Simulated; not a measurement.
# CuC2N2S2, PBE: a self-consistent calculation at fixed positions

Program: an electronic-structure code (development build), plane waves with its own PAW datasets. The cell is strained, with displaced atoms. It was generated, and needn't be a real material. It carries a charge of -1 e.

## Input

Lengths are in Å, energies in eV and positions fractional. Keys for the starting density, mixing and convergence are left out.

```yaml
crystal:
  lattice:
    - [3.941779, 0.019058, 0.006014]
    - [1.696713, 5.297393, -0.00083]
    - [0.539193, 1.125499, 6.012877]
  atoms:
    - { symbol: Cu, position: [0.030732, 0.995403, 0.993662] }
    - { symbol: C, position: [0.253143, 0.50969, 0.765008] }
    - { symbol: C, position: [0.811674, 0.476923, 0.214813] }
    - { symbol: "N", position: [0.810778, 0.292169, 0.155052] }
    - { symbol: "N", position: [0.171259, 0.707025, 0.845112] }
    - { symbol: S, position: [0.307698, 0.23168, 0.704033] }
    - { symbol: S, position: [0.665781, 0.78431, 0.291241] }
kpoints:
  mp_grid: { grid: [5, 4, 3], shift: [0.5, 0.5, 0.0] }
magnetization:
  spin_polarized: false
scf:
  occupations: { method: fermi_dirac }
  lower_state_search: "off"
hamiltonian:
  pseudopotentials: { kind: paw }
  xc: pbe
total_charge: -1
basis:
  ecutwfc: 420
```

## Result

- Free energy: -9692.7402 eV per cell, -1384.6772 eV per atom (its zero depends on the PAW datasets)
- Energy extrapolated to zero smearing: -9692.7401 eV per cell
- Valence electrons: 50
- k-points at the start of the run: 30
- Spin: not polarised

Electrons near each atom are the smooth valence density's integral over a sphere (radii in Å: Cu 1.40, C 1.06, N 1.02, S 1.32). The spheres may overlap, only waves up to 11 Å⁻¹ are summed, and the values aren't ionic charges.

| Atom | Electrons |
|---|---|
| Cu 1 | 18.78 |
| C 2 | 4.72 |
| C 3 | 4.75 |
| N 4 | 5.39 |
| N 5 | 5.26 |
| S 6 | 5.80 |
| S 7 | 5.50 |

Long-wave Fourier components of the smooth valence density, as the integral over the cell of the density times exp(-iG·r), in electrons:

| h k l | d, Å | Re | Im |
|---|---|---|---|
| 0 0 1 | 6.013 | 21.1 | 0.75 |
| 0 1 0 | 5.200 | 9.89 | 0.21 |
| 0 1 1 | 4.346 | 14.5 | 0.67 |
| 1 0 0 | 3.746 | 16.8 | -3.28 |
| 0 1 -1 | 3.619 | 13.6 | 0.29 |
| 1 1 0 | 3.591 | 14.4 | -2.31 |
| 1 1 1 | 3.318 | 9.32 | -1.53 |
| 1 0 1 | 3.223 | 32.2 | -2.02 |
| 1 0 -1 | 3.138 | 2.45 | -2.78 |
| 0 0 2 | 3.006 | 3.47 | 0.49 |
| 1 1 -1 | 2.892 | 26.9 | -3.35 |
| 0 1 2 | 2.837 | 9.61 | 2.25 |
| 1 -1 0 | 2.683 | 9.88 | -2.58 |
| 0 2 0 | 2.600 | 8.12 | 1.51 |

This state isn't known to be the ground state.
